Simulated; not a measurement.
# Pt2Sn4, r2SCAN with spin-orbit coupling: a self-consistent calculation at fixed positions

Program: an electronic-structure code (development build), plane waves with its own PAW datasets. The cell is strained, with displaced atoms. It was generated, and needn't be a real material.

## Input

Lengths are in Å, energies in eV and positions fractional. Keys for the starting density, mixing and convergence are left out.

```yaml
crystal:
  lattice:
    - [-3.118425, 0.001591, 3.121973]
    - [3.122368, 0.000656, 3.125916]
    - [-0.000935, 6.265473, 0.002246]
  atoms:
    - { symbol: Pt, position: [0.993873, 0.999524, 0.97774] }
    - { symbol: Pt, position: [0.448031, 0.483381, 0.47685] }
    - { symbol: Sn, position: [0.879325, 0.537518, 0.243951] }
    - { symbol: Sn, position: [0.527344, 0.947371, 0.755541] }
    - { symbol: Sn, position: [0.004413, 0.496259, 0.779403] }
    - { symbol: Sn, position: [0.492373, 0.949262, 0.260544] }
kpoints:
  mp_grid: { grid: [4, 4, 3], shift: [0.5, 0.0, 0.5] }
magnetization:
  noncollinear: true
  spin_orbit: true
scf:
  occupations: { method: fermi_dirac }
hamiltonian:
  pseudopotentials: { kind: paw_fr }
  xc: r2scan
basis:
  ecutwfc: 500
```

## Result

- Free energy: -49136.9149 eV per cell, -8189.4858 eV per atom (its zero depends on the PAW datasets)
- Energy extrapolated to zero smearing: -49136.8767 eV per cell
- Valence electrons: 92
- k-points at the start of the run: 24
- Spin: spinor wavefunctions, with every site's spin moment under 0.01 μB

Electrons near each atom are the smooth valence density's integral over a sphere (radii in Å: Pt 1.40, Sn 1.40). The spheres may overlap, only waves up to 11 Å⁻¹ are summed, and the values aren't ionic charges.

| Atom | Electrons |
|---|---|
| Pt 1 | 17.43 |
| Pt 2 | 17.38 |
| Sn 3 | 12.62 |
| Sn 4 | 12.47 |
| Sn 5 | 12.51 |
| Sn 6 | 12.60 |

Long-wave Fourier components of the smooth valence density, as its integral over the cell times exp(-iG·r), in electrons:

| h k l | d, Å | Re | Im |
|---|---|---|---|
| 0 0 1 | 6.266 | 2.27 | -0.28 |
| 0 1 0 | 4.418 | -0.73 | 7.46 |
| 1 0 0 | 4.413 | -1.97 | 4.20 |
| 0 1 1 | 3.611 | 24.8 | 4.79 |
| 0 1 -1 | 3.610 | 20.6 | -2.21 |
| 1 0 1 | 3.609 | 30.6 | 10.8 |
| 1 0 -1 | 3.607 | 22.7 | -1.27 |
| 0 0 2 | 3.133 | -11.4 | 10.5 |
| 1 1 0 | 3.124 | -10.4 | -3.37 |
| 1 -1 0 | 3.120 | -6.25 | 2.56 |
| 1 1 1 | 2.796 | -5.39 | -4.88 |
| 1 1 -1 | 2.795 | 4.24 | -2.45 |
| 1 -1 1 | 2.793 | -9.18 | -4.76 |
| 1 -1 -1 | 2.793 | 7.05 | 0.67 |

This state isn't known to be the ground state.
